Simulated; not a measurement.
# Ru4Th2, a composed functional: a self-consistent calculation at fixed positions

Program: an electronic-structure code (development build), plane waves with its own PAW datasets. The cell matches entry 1537794 of the Crystallography Open Database, at 1.023 times its volume per atom.

## Input

Lengths are in Å, energies in eV and positions fractional. Keys for the starting density, mixing and convergence are left out.

```yaml
crystal:
  lattice:
    - [0.0, 3.854617, 3.854617]
    - [3.854617, 0.0, 3.854617]
    - [3.854617, 3.854617, 0.0]
  atoms:
    - { symbol: Ru, position: [0.625, 0.625, 0.625], spin: 2.0 }
    - { symbol: Ru, position: [0.125, 0.625, 0.625], spin: 2.0 }
    - { symbol: Ru, position: [0.625, 0.625, 0.125], spin: 2.0 }
    - { symbol: Ru, position: [0.625, 0.125, 0.625], spin: 2.0 }
    - { symbol: Th, position: [0.0, 0.0, 0.0], spin: 0.0 }
    - { symbol: Th, position: [0.25, 0.25, 0.25], spin: 0.0 }
kpoints:
  mp_grid: { grid: [4, 4, 4], shift: [0, 0, 0] }
magnetization:
  spin_polarized: true
scf:
  occupations: { method: gaussian, width: 0.0397 }
hamiltonian:
  pseudopotentials: { kind: paw }
  xc: { preset: r2scan0, exx: 0.309 }
basis:
  ecutwfc: 500
```

## Result

- Free energy: -50037.1441 eV per cell, -8339.5240 eV per atom (its zero depends on the PAW datasets)
- Energy extrapolated to zero smearing: -50037.1441 eV per cell
- Valence electrons: 88
- k-points at the start of the run: 8
- Spin: collinear
- Total spin moment of the cell: about 0.8 μB

Electrons near each atom are the smooth valence density's integral over a sphere (radii in Å: Ru 1.40, Th 1.40). The spheres may overlap, only waves up to 11 Å⁻¹ are summed, and the values aren't ionic charges. The spin moments are the program's own, from other spheres that don't overlap.

| Atom | Electrons | Spin moment, μB |
|---|---|---|
| Ru 1 | 15.25 | 0.50 |
| Ru 2 | 15.25 | 0.50 |
| Ru 3 | 15.24 | 0.08 |
| Ru 4 | 15.24 | 0.00 |
| Th 5 | 8.57 | -0.06 |
| Th 6 | 8.57 | -0.06 |

Long-wave Fourier components of the smooth valence density, as its integral over the cell times exp(-iG·r), in electrons:

| h k l | d, Å | Re | Im |
|---|---|---|---|
| 0 0 1 | 4.451 | -11.0 | 11.0 |
| 0 1 0 | 4.451 | -11.0 | 11.0 |
| 1 0 0 | 4.451 | -11.0 | 11.0 |
| 1 1 1 | 4.451 | -11.0 | -11.0 |
| 0 1 -1 | 2.726 | 5.87 | 0.00 |
| 1 0 -1 | 2.726 | 5.85 | 0.00 |
| 1 1 2 | 2.726 | 5.85 | 0.00 |
| 1 -1 0 | 2.726 | 5.85 | 0.00 |
| 1 2 1 | 2.726 | 5.85 | 0.00 |
| 2 1 1 | 2.726 | 5.83 | 0.00 |
| 0 1 2 | 2.324 | 12.1 | 12.1 |
| 0 2 1 | 2.324 | 12.1 | 12.1 |
| 1 0 2 | 2.324 | 12.1 | 12.1 |
| 1 1 -1 | 2.324 | 12.1 | -12.1 |

This state isn't known to be the ground state.
